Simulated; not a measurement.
# BaNSiGa, PBEsol: a self-consistent calculation at fixed positions

Program: an electronic-structure code (development build), plane waves with its own PAW datasets. The cell is a known structure type with other elements put in, then strained and with its atoms displaced. It was generated, and needn't be a real material.

## Input

Lengths are in Å, energies in eV and positions fractional. Keys for the starting density, mixing and convergence are left out.

```yaml
crystal:
  lattice:
    - [4.309716, 0.080538, 0.125433]
    - [-2.08511, 3.760514, -0.090998]
    - [0.153684, -0.040012, 5.305695]
  atoms:
    - { symbol: Ba, position: [0.992518, 0.993488, 0.998549] }
    - { symbol: "N", position: [0.670675, 0.335631, 0.879901] }
    - { symbol: Si, position: [0.323957, 0.660726, 0.447187] }
    - { symbol: Ga, position: [0.658677, 0.337458, 0.543498] }
kpoints:
  mp_grid: { grid: [5, 5, 4], shift: [0.5, 0.5, 0.0] }
magnetization:
  spin_polarized: false
scf:
  occupations: { method: fermi_dirac, width: 0.1428 }
  lower_state_search: "off"
hamiltonian:
  pseudopotentials: { kind: paw }
  xc: pbesol
basis:
  ecutwfc: 420
```

## Result

- Free energy: -10605.8461 eV per cell, -2651.4615 eV per atom (its zero depends on the PAW datasets)
- Energy extrapolated to zero smearing: -10605.7694 eV per cell
- Valence electrons: 32
- k-points at the start of the run: 51
- Spin: not polarised

Electrons near each atom are the smooth valence density's integral over a sphere (radii in Å: Ba 1.40, N 1.02, Si 1.40, Ga 1.40). The spheres may overlap, only waves up to 11 Å⁻¹ are summed, and the values aren't ionic charges.

| Atom | Electrons |
|---|---|
| Ba 1 | 7.45 |
| N 2 | 4.77 |
| Si 3 | 3.09 |
| Ga 4 | 12.58 |

Long-wave Fourier components of the smooth valence density, as its integral over the cell times exp(-iG·r), in electrons:

| h k l | d, Å | Re | Im |
|---|---|---|---|
| 0 0 1 | 5.298 | -3.25 | 5.30 |
| 1 0 0 | 3.805 | -3.31 | 10.8 |
| 0 1 0 | 3.798 | -3.40 | -10.5 |
| 1 -1 0 | 3.684 | -2.47 | -11.1 |
| 1 0 1 | 3.156 | 3.27 | -6.34 |
| 0 1 -1 | 3.112 | 3.04 | 6.87 |
| 1 -1 1 | 3.111 | 11.4 | 2.79 |
| 0 1 1 | 3.063 | 11.9 | 2.28 |
| 1 0 -1 | 3.029 | 12.0 | -1.76 |
| 1 -1 -1 | 2.946 | 1.82 | 6.88 |
| 0 0 2 | 2.649 | 10.7 | -0.70 |
| 1 0 2 | 2.220 | -0.78 | 6.31 |
| 1 1 0 | 2.219 | 11.5 | 0.23 |
| 1 -1 2 | 2.213 | -2.98 | -5.35 |

This state isn't known to be the ground state.
